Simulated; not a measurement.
# Pd3Tl3Y3, r2SCAN +U: a self-consistent calculation at fixed positions

Program: an electronic-structure code (development build), plane waves with its own PAW datasets. The cell matches entry 1523613 of the Crystallography Open Database, at 1.006 times its volume per atom.

## Input

Lengths are in Å, energies in eV and positions fractional. Keys for the starting density, mixing and convergence are left out.

```yaml
crystal:
  lattice:
    - [3.882127, 6.724036, 0.0]
    - [-3.882127, 6.724036, 0.0]
    - [0.0, 0.0, 3.758869]
  atoms:
    - { symbol: Pd, position: [0.0, 0.0, 0.5] }
    - { symbol: Tl, position: [0.245, 0.755, 0.0] }
    - { symbol: Tl, position: [0.755, 0.0, 0.0] }
    - { symbol: Tl, position: [0.0, 0.245, 0.0] }
    - { symbol: Pd, position: [0.3333, 0.3334, 0.0] }
    - { symbol: Pd, position: [0.6667, 0.6666, 0.0] }
    - { symbol: "Y", position: [0.585, 0.415, 0.5] }
    - { symbol: "Y", position: [0.415, 0.0, 0.5] }
    - { symbol: "Y", position: [0.0, 0.585, 0.5] }
kpoints:
  mp_grid: { grid: [3, 3, 5], shift: [0.0, 0.0, 0.0] }
magnetization:
  spin_polarized: false
scf:
  occupations: { method: fermi_dirac }
  lower_state_search: "off"
hamiltonian:
  pseudopotentials: { kind: paw }
  xc: r2scan
  hubbard:
    projectors: all-electron-ortho-atomic
    sites: [{ species: Pd, l: d, u: 2.02, j: 0.83 }]
basis:
  ecutwfc: 500
```

## Result

- Free energy: -66917.3650 eV per cell, -7435.2628 eV per atom (its zero depends on the PAW datasets)
- Energy extrapolated to zero smearing: -66917.2546 eV per cell
- Valence electrons: 126
- k-points at the start of the run: 12
- Spin: not polarised

Electrons near each atom are the smooth valence density's integral over a sphere (radii in Å: Pd 1.40, Tl 1.40, Y 1.40). The spheres may overlap, only waves up to 11 Å⁻¹ are summed, and the values aren't ionic charges.

| Atom | Electrons |
|---|---|
| Pd 1 | 17.61 |
| Tl 2 | 11.50 |
| Tl 3 | 11.50 |
| Tl 4 | 11.50 |
| Pd 5 | 17.40 |
| Pd 6 | 17.40 |
| Y 7 | 8.79 |
| Y 8 | 8.79 |
| Y 9 | 8.79 |

Eigenvalues of the Hubbard occupation matrices (for one spin):

- Pd 1 4d: 0.91 0.91 0.95 0.95 0.97
- Pd 5 4d: 0.93 0.94 0.94 0.95 0.95
- Pd 6 4d: 0.93 0.94 0.94 0.95 0.95

Long-wave Fourier components of the smooth valence density, as its integral over the cell times exp(-iG·r), in electrons:

| h k l | d, Å | Re | Im |
|---|---|---|---|
| 0 1 0 | 6.724 | 5.37 | 0.00 |
| 1 1 0 | 6.724 | 5.39 | 0.00 |
| 1 0 0 | 6.724 | 5.39 | 0.00 |
| 1 2 0 | 3.882 | 25.0 | 4.27 |
| 1 -1 0 | 3.882 | 25.0 | 4.27 |
| 2 1 0 | 3.882 | 25.0 | -4.27 |
| 0 0 1 | 3.759 | 19.7 | 0.00 |
| 0 2 0 | 3.362 | 3.75 | 0.00 |
| 2 2 0 | 3.362 | 3.72 | 0.00 |
| 2 0 0 | 3.362 | 3.72 | 0.00 |
| 0 1 1 | 3.281 | -12.9 | 0.00 |
| 0 1 -1 | 3.281 | -12.9 | 0.00 |
| 1 0 1 | 3.281 | -12.9 | 0.00 |
| 1 0 -1 | 3.281 | -12.9 | 0.00 |

This state isn't known to be the ground state.
